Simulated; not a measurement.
# Mn2Se2, r2SCAN +U: a self-consistent calculation at fixed positions

Program: an electronic-structure code (development build), plane waves with its own PAW datasets. The cell is a known structure type with other elements put in, at an estimated volume. It was generated, and needn't be a real material.

## Input

Lengths are in Å, energies in eV and positions fractional. Keys for the starting density, mixing and convergence are left out.

```yaml
crystal:
  lattice:
    - [5.51981346, 2.75990673, 2.75990673]
    - [2.75990673, 5.51981346, 2.75990673]
    - [2.75990673, 2.75990673, 5.51981346]
  atoms:
    - { symbol: Mn, position: [0.0, 0.0, 0.0], spin: -1.34 }
    - { symbol: Mn, position: [0.5, 0.5, 0.5], spin: -1.34 }
    - { symbol: Se, position: [0.25, 0.25, 0.25], spin: 0.6 }
    - { symbol: Se, position: [0.75, 0.75, 0.75], spin: 0.6 }
kpoints:
  mp_grid: { grid: [5, 5, 5], shift: [0.5, 0.5, 0.5] }
magnetization:
  spin_polarized: true
scf:
  occupations: { method: fermi_dirac }
  lower_state_search: "off"
hamiltonian:
  pseudopotentials: { kind: paw }
  xc: r2scan
  hubbard:
    projectors: all-electron-ortho-atomic
    sites: [{ species: Mn, l: d, u_eff: 5.94 }]
basis:
  ecutwfc: 500
```

## Result

- Free energy: -18766.2311 eV per cell, -4691.5578 eV per atom (its zero depends on the PAW datasets)
- Valence electrons: 62
- Spin: collinear
- Total spin moment of the cell: about -10.0 μB

Electrons near each atom are the smooth valence density's integral over a sphere (radii in Å: Mn 1.40, Se 1.40). The spheres may overlap, only waves up to 11 Å⁻¹ are summed, and the values aren't ionic charges. The spin moments are the program's own, from other spheres that don't overlap.

| Atom | Electrons | Spin moment, μB |
|---|---|---|
| Mn 1 | 13.68 | -4.70 |
| Mn 2 | 13.68 | -4.70 |
| Se 3 | 15.22 | -0.02 |
| Se 4 | 15.22 | -0.02 |

Long-wave Fourier components of the smooth valence density, as its integral over the cell times exp(-iG·r), in electrons:

| h k l | d, Å | Re | Im |
|---|---|---|---|
| 0 1 1 | 3.187 | -1.59 | 0.00 |
| 1 0 1 | 3.187 | -1.59 | 0.00 |
| 1 1 0 | 3.187 | -1.59 | 0.00 |
| 2 2 2 | 3.187 | -1.59 | 0.00 |
| 1 2 1 | 2.760 | 40.1 | 0.00 |
| 2 1 1 | 2.760 | 40.1 | 0.00 |
| 1 1 2 | 2.760 | 40.1 | 0.00 |
| 1 -1 0 | 1.952 | 29.9 | 0.00 |
| 3 3 2 | 1.952 | 29.9 | 0.00 |
| 0 1 -1 | 1.952 | 29.9 | 0.00 |
| 1 0 -1 | 1.952 | 29.9 | 0.00 |
| 2 3 3 | 1.952 | 29.9 | 0.00 |
| 3 2 3 | 1.952 | 29.9 | 0.00 |
| 3 4 3 | 1.664 | -0.26 | 0.00 |

This state isn't known to be the ground state.
